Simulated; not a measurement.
# B3BiO6, r2SCAN: a self-consistent calculation at fixed positions

Program: an electronic-structure code (development build), plane waves with its own PAW datasets. The cell is a slab in vacuum. It was generated, and needn't be a real material.

## Input

Lengths are in Å, energies in eV and positions fractional. Keys for the starting density, mixing and convergence are left out.

```yaml
crystal:
  lattice:
    - [7.152541, 0.0, 0.0]
    - [1.646981, 6.089038, 0.0]
    - [0.0, 0.0, 18.74541061]
  atoms:
    - { symbol: B, position: [0.719594, 0.515656, 0.54655568] }
    - { symbol: B, position: [0.463702, 0.29878, 0.5040156] }
    - { symbol: B, position: [0.955032, 0.673637, 0.4996627] }
    - { symbol: Bi, position: [0.205872, 0.013395, 0.48566193] }
    - { symbol: O, position: [0.575637, 0.430682, 0.49533456] }
    - { symbol: O, position: [0.838613, 0.525559, 0.50011793] }
    - { symbol: O, position: [0.498705, 0.120079, 0.53746755] }
    - { symbol: O, position: [0.914422, 0.87944, 0.54248885] }
    - { symbol: O, position: [0.120986, 0.674914, 0.45585595] }
    - { symbol: O, position: [0.311878, 0.320274, 0.45344432] }
kpoints:
  mp_grid: { grid: [3, 3, 1], shift: [0.0, 0.5, 0.0] }
magnetization:
  spin_polarized: false
scf:
  occupations: { method: fermi_dirac }
  lower_state_search: "off"
hamiltonian:
  pseudopotentials: { kind: paw }
  xc: r2scan
efield:
  axis: 3
  dipole_correction: true
  amplitude: -0.141
basis:
  ecutwfc: 500
```

## Result

- Free energy: -16285.4706 eV per cell, -1628.5471 eV per atom (its zero depends on the PAW datasets)
- Energy extrapolated to zero smearing: -16285.3654 eV per cell
- Valence electrons: 60
- k-points at the start of the run: 5
- Spin: not polarised

Electrons near each atom are the smooth valence density's integral over a sphere (radii in Å: B 1.15, Bi 1.40, O 0.95). The spheres may overlap, only waves up to 11 Å⁻¹ are summed, and the values aren't ionic charges.

| Atom | Electrons |
|---|---|
| B 1 | 4.13 |
| B 2 | 6.04 |
| B 3 | 4.48 |
| Bi 4 | 12.40 |
| O 5 | 5.92 |
| O 6 | 6.13 |
| O 7 | 5.86 |
| O 8 | 5.61 |
| O 9 | 5.66 |
| O 10 | 5.70 |

Long-wave Fourier components of the smooth valence density, as the integral over the cell of the density times exp(-iG·r), in electrons:

| h k l | d, Å | Re | Im |
|---|---|---|---|
| 0 0 1 | 18.745 | -58.1 | -0.93 |
| 0 0 2 | 9.373 | 52.8 | 1.81 |
| 1 0 0 | 6.904 | 1.95 | -8.55 |
| 1 0 1 | 6.479 | -6.94 | 7.28 |
| 1 0 -1 | 6.479 | 3.27 | 9.08 |
| 0 0 3 | 6.248 | -44.9 | -2.59 |
| 0 1 0 | 6.089 | 0.79 | -2.52 |
| 0 1 1 | 5.791 | -1.15 | 4.59 |
| 0 1 -1 | 5.791 | -0.32 | 0.42 |
| 1 0 2 | 5.559 | 11.0 | -5.45 |
| 1 0 -2 | 5.559 | -7.96 | -8.84 |
| 1 1 0 | 5.305 | -1.69 | 4.94 |
| 0 1 2 | 5.106 | 1.32 | -6.41 |
| 0 1 -2 | 5.106 | -0.18 | 1.46 |

This state isn't known to be the ground state.
